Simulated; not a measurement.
# O4Cl4Ti4, r2SCAN: a self-consistent calculation at fixed positions

Program: an electronic-structure code (development build), plane waves with its own PAW datasets. The cell matches entry 1534961 of the Crystallography Open Database, at 1.012 times its volume per atom.

## Input

Lengths are in Å, energies in eV and positions fractional. Keys for the starting density, mixing and convergence are left out.

```yaml
crystal:
  lattice:
    - [7.6021655, 0.0, 0.0]
    - [0.0, 3.37438963, 0.0]
    - [0.0, 0.0, 8.07704985]
  atoms:
    - { symbol: O, position: [0.375, 0.75, 0.9446] }
    - { symbol: O, position: [0.875, 0.75, 0.9446] }
    - { symbol: O, position: [0.125, 0.25, 0.0554] }
    - { symbol: O, position: [0.625, 0.25, 0.0554] }
    - { symbol: Cl, position: [0.125, 0.25, 0.66804] }
    - { symbol: Cl, position: [0.625, 0.25, 0.66804] }
    - { symbol: Cl, position: [0.375, 0.75, 0.33196] }
    - { symbol: Cl, position: [0.875, 0.75, 0.33196] }
    - { symbol: Ti, position: [0.125, 0.75, 0.88068] }
    - { symbol: Ti, position: [0.625, 0.75, 0.88068] }
    - { symbol: Ti, position: [0.375, 0.25, 0.11932] }
    - { symbol: Ti, position: [0.875, 0.25, 0.11932] }
kpoints:
  mp_grid: { grid: [3, 5, 3], shift: [0.5, 0.0, 0.5] }
magnetization:
  spin_polarized: true
scf:
  occupations: { method: fermi_dirac }
hamiltonian:
  pseudopotentials: { kind: paw }
  xc: r2scan
basis:
  ecutwfc: 500
```

## Result

- Free energy: -16646.9577 eV per cell, -1387.2465 eV per atom (its zero depends on the PAW datasets)
- Energy extrapolated to zero smearing: -16646.8882 eV per cell
- Valence electrons: 100
- k-points at the start of the run: 12
- Spin: collinear
- Total spin moment of the cell: about 4.0 μB

Electrons near each atom are the smooth valence density's integral over a sphere (radii in Å: O 0.95, Cl 1.28, Ti 1.40). The spheres may overlap, only waves up to 11 Å⁻¹ are summed, and the values aren't ionic charges. The spin moments are the program's own, from other spheres that don't overlap.

| Atom | Electrons | Spin moment, μB |
|---|---|---|
| O 1 | 5.79 | -0.01 |
| O 2 | 5.79 | -0.01 |
| O 3 | 5.79 | -0.01 |
| O 4 | 5.79 | -0.01 |
| Cl 5 | 6.28 | 0.01 |
| Cl 6 | 6.28 | 0.01 |
| Cl 7 | 6.28 | 0.01 |
| Cl 8 | 6.28 | 0.01 |
| Ti 9 | 11.24 | 0.69 |
| Ti 10 | 11.24 | 0.69 |
| Ti 11 | 11.24 | 0.69 |
| Ti 12 | 11.24 | 0.69 |

Long-wave Fourier components of the smooth valence density, as its integral over the cell times exp(-iG·r), in electrons:

| h k l | d, Å | Re | Im |
|---|---|---|---|
| 0 0 1 | 8.077 | 41.1 | 0.00 |
| 0 0 2 | 4.038 | 8.43 | 0.00 |
| 2 0 1 | 3.439 | 29.5 | 0.00 |
| 2 0 -1 | 3.439 | -29.5 | 0.00 |
| 0 1 1 | 3.114 | -13.4 | 0.00 |
| 0 1 -1 | 3.114 | 13.4 | 0.00 |
| 2 0 2 | 2.768 | 5.70 | 0.00 |
| 2 0 -2 | 2.768 | -5.70 | 0.00 |
| 0 0 3 | 2.692 | 3.75 | 0.00 |
| 0 1 2 | 2.590 | -45.1 | 0.00 |
| 0 1 -2 | 2.590 | 45.1 | 0.00 |
| 2 1 0 | 2.523 | -1.25 | 0.00 |
| 2 -1 0 | 2.523 | 1.25 | 0.00 |
| 2 1 1 | 2.409 | 7.76 | 0.00 |

This state isn't known to be the ground state.
